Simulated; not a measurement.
# Se4TiZr, a composed functional: a self-consistent calculation at fixed positions

Program: an electronic-structure code (development build), plane waves with its own PAW datasets. The cell is strained, with displaced atoms. It was generated, and needn't be a real material.

## Input

Lengths are in Å, energies in eV and positions fractional. Keys for the starting density, mixing and convergence are left out.

```yaml
crystal:
  lattice:
    - [6.014927, 0.089112, 0.040437]
    - [0.053599, 3.678827, -0.014011]
    - [0.0411, -0.023677, 6.533911]
  atoms:
    - { symbol: Se, position: [0.240401, 0.993695, 0.337329] }
    - { symbol: Se, position: [0.74333, 0.989724, 0.674181] }
    - { symbol: Ti, position: [0.002039, 0.997211, 0.000277], spin: 1.0 }
    - { symbol: Se, position: [0.250505, 0.497772, 0.834796] }
    - { symbol: Se, position: [0.742103, 0.49005, 0.168233] }
    - { symbol: Zr, position: [0.996396, 0.485821, 0.493754] }
kpoints:
  mp_grid: { grid: [2, 3, 2], shift: [0, 0, 0] }
magnetization:
  spin_polarized: true
scf:
  occupations: { method: fermi_dirac }
hamiltonian:
  pseudopotentials: { kind: paw }
  xc:
    exchange: pbe
    correlation: pbe
    exx: [{ coeff: 0.31, omega: 0.641 }, { coeff: 0.041 }]
basis:
  ecutwfc: 420
```

## Result

The hybrid ran on the mesh above. Its free energy and density were then corrected to a 3×5×3 mesh, by adding the change that a PBE run showed between the two meshes.

- Free energy: -28576.4189 eV per cell, -4762.7365 eV per atom (its zero depends on the PAW datasets)
- Valence electrons: 88
- k-points at the start of the run: 8
- Spin: collinear, with every site's spin moment under 0.01 μB

Electrons near each atom are the smooth valence density's integral over a sphere (radii in Å: Se 1.40, Ti 1.40, Zr 1.40). The spheres may overlap, only waves up to 11 Å⁻¹ are summed, and the values aren't ionic charges.

| Atom | Electrons |
|---|---|
| Se 1 | 15.24 |
| Se 2 | 15.15 |
| Ti 3 | 10.66 |
| Se 4 | 15.10 |
| Se 5 | 15.11 |
| Zr 6 | 10.04 |

Long-wave Fourier components of the smooth valence density, as its integral over the cell times exp(-iG·r), in electrons:

| h k l | d, Å | Re | Im |
|---|---|---|---|
| 0 0 1 | 6.533 | 0.77 | -0.02 |
| 1 0 0 | 6.013 | 19.3 | 0.11 |
| 1 0 1 | 4.454 | 0.19 | -0.69 |
| 1 0 -1 | 4.395 | 0.47 | 1.27 |
| 0 1 0 | 3.678 | 1.09 | -0.17 |
| 0 0 2 | 3.267 | -9.45 | 1.58 |
| 0 1 -1 | 3.215 | -8.00 | -1.03 |
| 0 1 1 | 3.194 | -9.57 | 0.41 |
| 1 1 0 | 3.179 | 2.36 | -0.60 |
| 1 -1 0 | 3.097 | 1.82 | 0.18 |
| 2 0 0 | 3.006 | -30.4 | -3.16 |
| 1 0 2 | 2.886 | 49.1 | 0.15 |
| 1 1 1 | 2.859 | -23.8 | -1.30 |
| 1 1 -1 | 2.858 | 49.3 | 4.34 |

This state isn't known to be the ground state.
